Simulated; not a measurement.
# FeAlF5MgN2Be2, a composed functional +U: a self-consistent calculation at fixed positions

Program: an electronic-structure code (development build), plane waves with its own PAW datasets. The cell is a stack of two films. It was generated, and needn't be a real material.

## Input

Lengths are in Å, energies in eV and positions fractional. Keys for the starting density, mixing and convergence are left out.

```yaml
crystal:
  lattice:
    - [3.308692, -0.008887, -0.011034]
    - [1.639971, 5.321206, -0.00058]
    - [-0.026569, 0.00735, 7.926522]
  atoms:
    - { symbol: Fe, position: [0.856098, 0.585347, 0.382218] }
    - { symbol: Al, position: [0.141628, 0.963677, 0.084982] }
    - { symbol: F, position: [0.994625, 0.292187, 0.227203] }
    - { symbol: F, position: [0.654158, 0.881152, 0.532506] }
    - { symbol: F, position: [0.621341, 0.960429, 0.08252] }
    - { symbol: F, position: [0.430709, 0.397772, 0.504226] }
    - { symbol: F, position: [0.25119, 0.736746, 0.243368] }
    - { symbol: Mg, position: [0.716753, 0.467975, 0.881645] }
    - { symbol: "N", position: [0.151495, 0.630859, 0.705642] }
    - { symbol: "N", position: [0.922889, 0.103476, 0.756481] }
    - { symbol: Be, position: [0.409913, 0.086867, 0.886026] }
    - { symbol: Be, position: [0.043002, 0.857395, 0.870642] }
kpoints:
  mp_grid: { grid: [6, 4, 3], shift: [0.5, 0.5, 0.5] }
magnetization:
  spin_polarized: true
scf:
  occupations: { method: gaussian, width: 0.1211 }
hamiltonian:
  pseudopotentials: { kind: paw }
  xc: { exchange: slater, correlation: lyp }
  hubbard:
    projectors: all-electron-ortho-atomic
    sites: [{ species: Fe, l: d, u_eff: 2.5 }]
basis:
  ecutwfc: 420
```

## Result

- Free energy: -11607.7031 eV per cell, -967.3086 eV per atom (its zero depends on the PAW datasets)
- Energy extrapolated to zero smearing: -11607.6905 eV per cell
- Valence electrons: 78
- k-points at the start of the run: 36
- Spin: collinear
- Total spin moment of the cell: about 6.0 μB

Electrons near each atom are the smooth valence density's integral over a sphere (radii in Å: Fe 1.40, Al 1.40, F 0.96, Mg 1.40, N 1.02, Be 1.31). The spheres may overlap, only waves up to 11 Å⁻¹ are summed, and the values aren't ionic charges. The spin moments are the program's own, from other spheres that don't overlap.

| Atom | Electrons | Spin moment, μB |
|---|---|---|
| Fe 1 | 15.32 | 3.48 |
| Al 2 | 5.29 | 0.01 |
| F 3 | 6.65 | 0.04 |
| F 4 | 6.56 | 0.24 |
| F 5 | 6.92 | 0.01 |
| F 6 | 6.58 | 0.25 |
| F 7 | 6.75 | 0.05 |
| Mg 8 | 9.10 | 0.00 |
| N 9 | 4.36 | 0.96 |
| N 10 | 4.62 | 0.11 |
| Be 11 | 2.71 | 0.00 |
| Be 12 | 3.57 | 0.02 |

Eigenvalues of the Hubbard occupation matrices (spin up; spin down):

- Fe 1 3d: 0.99 1.00 1.00 1.00 1.00; 0.06 0.07 0.10 0.16 0.78

Long-wave Fourier components of the smooth valence density, as its integral over the cell times exp(-iG·r), in electrons:

| h k l | d, Å | Re | Im |
|---|---|---|---|
| 0 0 1 | 7.926 | -7.54 | -8.47 |
| 0 1 0 | 5.326 | -12.7 | 8.96 |
| 0 1 1 | 4.424 | 16.4 | -2.86 |
| 0 1 -1 | 4.417 | 5.74 | -9.59 |
| 0 0 2 | 3.963 | -1.91 | 9.88 |
| 0 1 2 | 3.182 | 0.58 | -19.5 |
| 0 1 -2 | 3.177 | 3.82 | 21.4 |
| 1 0 0 | 3.164 | 4.61 | 14.4 |
| 1 1 0 | 3.155 | -6.49 | -4.30 |
| 1 0 -1 | 2.946 | 1.03 | 4.39 |
| 1 1 -1 | 2.937 | 13.6 | -16.9 |
| 1 0 1 | 2.932 | -2.58 | -5.50 |
| 1 1 1 | 2.925 | 3.88 | 2.72 |
| 0 2 0 | 2.663 | 8.83 | 1.94 |

This state isn't known to be the ground state.
